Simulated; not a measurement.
# Al6N4Ti2Cu4, PBE: a self-consistent calculation at fixed positions

Program: an electronic-structure code (development build), plane waves with its own PAW datasets. The cell is a stack of two films. It was generated, and needn't be a real material.

## Input

Lengths are in Å, energies in eV and positions fractional. Keys for the starting density, mixing and convergence are left out.

```yaml
crystal:
  lattice:
    - [3.572564, 0.019222, 0.004106]
    - [1.802929, 3.090964, 0.034608]
    - [0.018815, 0.172254, 16.322079]
  atoms:
    - { symbol: Al, position: [0.156912, 0.35591, 0.026257] }
    - { symbol: Al, position: [0.53339, 0.665737, 0.109213] }
    - { symbol: Al, position: [0.865101, 0.995165, 0.197028] }
    - { symbol: Al, position: [0.16819, 0.351631, 0.286823] }
    - { symbol: "N", position: [0.846811, 0.0043, 0.068781] }
    - { symbol: "N", position: [0.199459, 0.330411, 0.153528] }
    - { symbol: "N", position: [0.490905, 0.719456, 0.243691] }
    - { symbol: "N", position: [0.848414, 0.048785, 0.331901] }
    - { symbol: Al, position: [0.071872, 0.394214, 0.547928] }
    - { symbol: Al, position: [0.390132, 0.724039, 0.869749] }
    - { symbol: Ti, position: [0.390792, 0.750428, 0.38383] }
    - { symbol: Ti, position: [0.767791, 0.014081, 0.712565] }
    - { symbol: Cu, position: [0.425582, 0.673746, 0.625401] }
    - { symbol: Cu, position: [0.748445, 0.024821, 0.941928] }
    - { symbol: Cu, position: [0.730694, 0.067883, 0.471294] }
    - { symbol: Cu, position: [0.06773, 0.384597, 0.784828] }
kpoints:
  mp_grid: { grid: [6, 6, 2], shift: [0.5, 0.5, 0.0] }
magnetization:
  spin_polarized: false
scf:
  occupations: { method: fermi_dirac }
  lower_state_search: "off"
hamiltonian:
  pseudopotentials: { kind: paw }
  xc: pbe
basis:
  ecutwfc: 420
```

## Result

- Free energy: -36255.5201 eV per cell, -2265.9700 eV per atom (its zero depends on the PAW datasets)
- Energy extrapolated to zero smearing: -36255.3970 eV per cell
- Valence electrons: 138
- k-points at the start of the run: 36
- Spin: not polarised

Electrons near each atom are the smooth valence density's integral over a sphere (radii in Å: Al 1.40, N 1.02, Ti 1.40, Cu 1.40). The spheres may overlap, only waves up to 11 Å⁻¹ are summed, and the values aren't ionic charges.

| Atom | Electrons |
|---|---|
| Al 1 | 2.84 |
| Al 2 | 3.05 |
| Al 3 | 3.15 |
| Al 4 | 3.03 |
| N 5 | 5.03 |
| N 6 | 5.10 |
| N 7 | 5.04 |
| N 8 | 5.02 |
| Al 9 | 2.36 |
| Al 10 | 2.38 |
| Ti 11 | 11.59 |
| Ti 12 | 11.09 |
| Cu 13 | 18.90 |
| Cu 14 | 19.08 |
| Cu 15 | 18.93 |
| Cu 16 | 19.01 |

Long-wave Fourier components of the smooth valence density, as its integral over the cell times exp(-iG·r), in electrons:

| h k l | d, Å | Re | Im |
|---|---|---|---|
| 0 0 1 | 16.319 | -12.1 | 18.5 |
| 0 0 2 | 8.160 | 0.17 | 7.22 |
| 0 0 3 | 5.440 | 5.80 | -9.17 |
| 0 0 4 | 4.080 | 3.22 | 17.3 |
| 0 0 5 | 3.264 | 6.84 | 5.51 |
| 1 1 0 | 3.105 | 12.2 | 18.8 |
| 0 1 0 | 3.081 | 21.0 | 0.81 |
| 1 0 0 | 3.076 | -4.55 | 20.2 |
| 1 1 1 | 3.057 | -21.2 | 0.90 |
| 1 1 -1 | 3.043 | -15.8 | 16.8 |
| 0 1 1 | 3.039 | 6.67 | -21.3 |
| 1 0 -1 | 3.028 | 19.6 | -4.46 |
| 1 0 1 | 3.018 | 16.8 | 11.8 |
| 0 1 -1 | 3.016 | -3.38 | -5.14 |

This state isn't known to be the ground state.
